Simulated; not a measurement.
# Sn2S2Ni3, r2SCAN: a self-consistent calculation at fixed positions

Program: an electronic-structure code (development build), plane waves with its own PAW datasets. The cell is strained, with displaced atoms. It was generated, and needn't be a real material.

## Input

Lengths are in Å, energies in eV and positions fractional. Keys for the starting density, mixing and convergence are left out.

```yaml
crystal:
  lattice:
    - [2.732999, 1.532842, 4.282372]
    - [-2.735232, 1.528438, 4.285338]
    - [-0.00493, -3.197561, 4.332724]
  atoms:
    - { symbol: Sn, position: [0.49764, 0.489767, 0.515394] }
    - { symbol: S, position: [0.218653, 0.217455, 0.221361] }
    - { symbol: S, position: [0.780808, 0.795058, 0.766798] }
    - { symbol: Ni, position: [0.502552, 0.51569, 0.996106] }
    - { symbol: Ni, position: [0.023503, 0.505946, 0.495742] }
    - { symbol: Ni, position: [0.497961, 0.001013, 0.513629] }
    - { symbol: Sn, position: [0.009287, 0.991754, 0.004776] }
kpoints:
  mp_grid: { grid: [4, 4, 4], shift: [0.0, 0.5, 0.0] }
magnetization:
  spin_polarized: false
scf:
  occupations: { method: fermi_dirac }
hamiltonian:
  pseudopotentials: { kind: paw }
  xc: r2scan
basis:
  ecutwfc: 500
```

## Result

- Free energy: -31427.3643 eV per cell, -4489.6235 eV per atom (its zero depends on the PAW datasets)
- Energy extrapolated to zero smearing: -31427.3211 eV per cell
- Valence electrons: 94
- k-points at the start of the run: 32
- Spin: not polarised

Electrons near each atom are the smooth valence density's integral over a sphere (radii in Å: Sn 1.40, S 1.32, Ni 1.38). The spheres may overlap, only waves up to 11 Å⁻¹ are summed, and the values aren't ionic charges.

| Atom | Electrons |
|---|---|
| Sn 1 | 12.26 |
| S 2 | 5.56 |
| S 3 | 5.75 |
| Ni 4 | 18.12 |
| Ni 5 | 18.13 |
| Ni 6 | 18.21 |
| Sn 7 | 12.24 |

Long-wave Fourier components of the smooth valence density, as the integral over the cell of the density times exp(-iG·r), in electrons:

| h k l | d, Å | Re | Im |
|---|---|---|---|
| 0 0 1 | 4.469 | -14.4 | 2.05 |
| 1 0 0 | 4.430 | -14.3 | -3.04 |
| 0 1 0 | 4.427 | -13.6 | 1.83 |
| 1 1 1 | 4.299 | 42.0 | -5.30 |
| 0 1 1 | 3.839 | -2.18 | 2.25 |
| 1 0 1 | 3.832 | -2.41 | -1.31 |
| 1 1 0 | 3.775 | -1.99 | 1.88 |
| 1 -1 0 | 2.734 | 6.20 | 1.28 |
| 1 0 -1 | 2.732 | 6.32 | 4.57 |
| 0 1 -1 | 2.729 | 6.16 | 1.20 |
| 1 1 2 | 2.690 | 5.13 | 1.82 |
| 1 2 1 | 2.653 | 4.87 | 4.18 |
| 2 1 1 | 2.651 | 4.05 | -2.36 |
| 1 -1 -1 | 2.334 | 35.7 | -0.52 |

This state isn't known to be the ground state. Spin polarisation was switched off, and a magnetic state may lie much lower.
